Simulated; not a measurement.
# TeIBi, r2SCAN: a self-consistent calculation at fixed positions

Program: an electronic-structure code (development build), plane waves with its own PAW datasets. The cell is a slab in vacuum. It was generated, and needn't be a real material.

## Input

Lengths are in Å, energies in eV and positions fractional. Keys for the starting density, mixing and convergence are left out.

```yaml
crystal:
  lattice:
    - [4.195727, 0.0, 0.0]
    - [-2.097324, -3.634107, 0.0]
    - [0.0, 0.0, 20.81767741]
  atoms:
    - { symbol: Te, position: [0.306612, 0.656521, 0.40830684] }
    - { symbol: I, position: [0.709302, 0.35742, 0.49095576] }
    - { symbol: Bi, position: [0.982568, 0.00133, 0.59169316] }
kpoints:
  mp_grid: { grid: [5, 5, 1], shift: [0.0, 0.0, 0.0] }
magnetization:
  spin_polarized: false
scf:
  occupations: { method: fermi_dirac }
  lower_state_search: "off"
hamiltonian:
  pseudopotentials: { kind: paw }
  xc: r2scan
efield:
  axis: 3
  dipole_correction: true
  amplitude: -0.164
basis:
  ecutwfc: 500
```

## Result

- Free energy: -26931.2568 eV per cell, -8977.0856 eV per atom (its zero depends on the PAW datasets)
- Energy extrapolated to zero smearing: -26931.2282 eV per cell
- Valence electrons: 48
- k-points at the start of the run: 13
- Spin: not polarised

Electrons near each atom are the smooth valence density's integral over a sphere (radii in Å: Te 1.40, I 1.40, Bi 1.40). The spheres may overlap, only waves up to 11 Å⁻¹ are summed, and the values aren't ionic charges.

| Atom | Electrons |
|---|---|
| Te 1 | 14.07 |
| I 2 | 14.99 |
| Bi 3 | 12.71 |

Long-wave Fourier components of the smooth valence density, as its integral over the cell times exp(-iG·r), in electrons:

| h k l | d, Å | Re | Im |
|---|---|---|---|
| 0 0 1 | 20.818 | -42.3 | -1.51 |
| 0 0 2 | 10.409 | 27.8 | 2.82 |
| 0 0 3 | 6.939 | -10.6 | -3.73 |
| 0 0 4 | 5.204 | -3.11 | 4.06 |
| 0 0 5 | 4.163 | 9.42 | -3.83 |
| 0 1 0 | 3.634 | -3.80 | -0.08 |
| 1 0 0 | 3.634 | 2.58 | 1.96 |
| 1 -1 0 | 3.634 | -3.90 | 0.60 |
| 0 1 1 | 3.580 | 8.69 | 10.2 |
| 0 1 -1 | 3.580 | -0.07 | -7.22 |
| 1 0 1 | 3.580 | -7.15 | 3.77 |
| 1 0 -1 | 3.580 | 3.83 | -10.5 |
| 1 -1 1 | 3.579 | 7.93 | 9.83 |
| 1 -1 -1 | 3.579 | 0.76 | -7.89 |

This state isn't known to be the ground state.
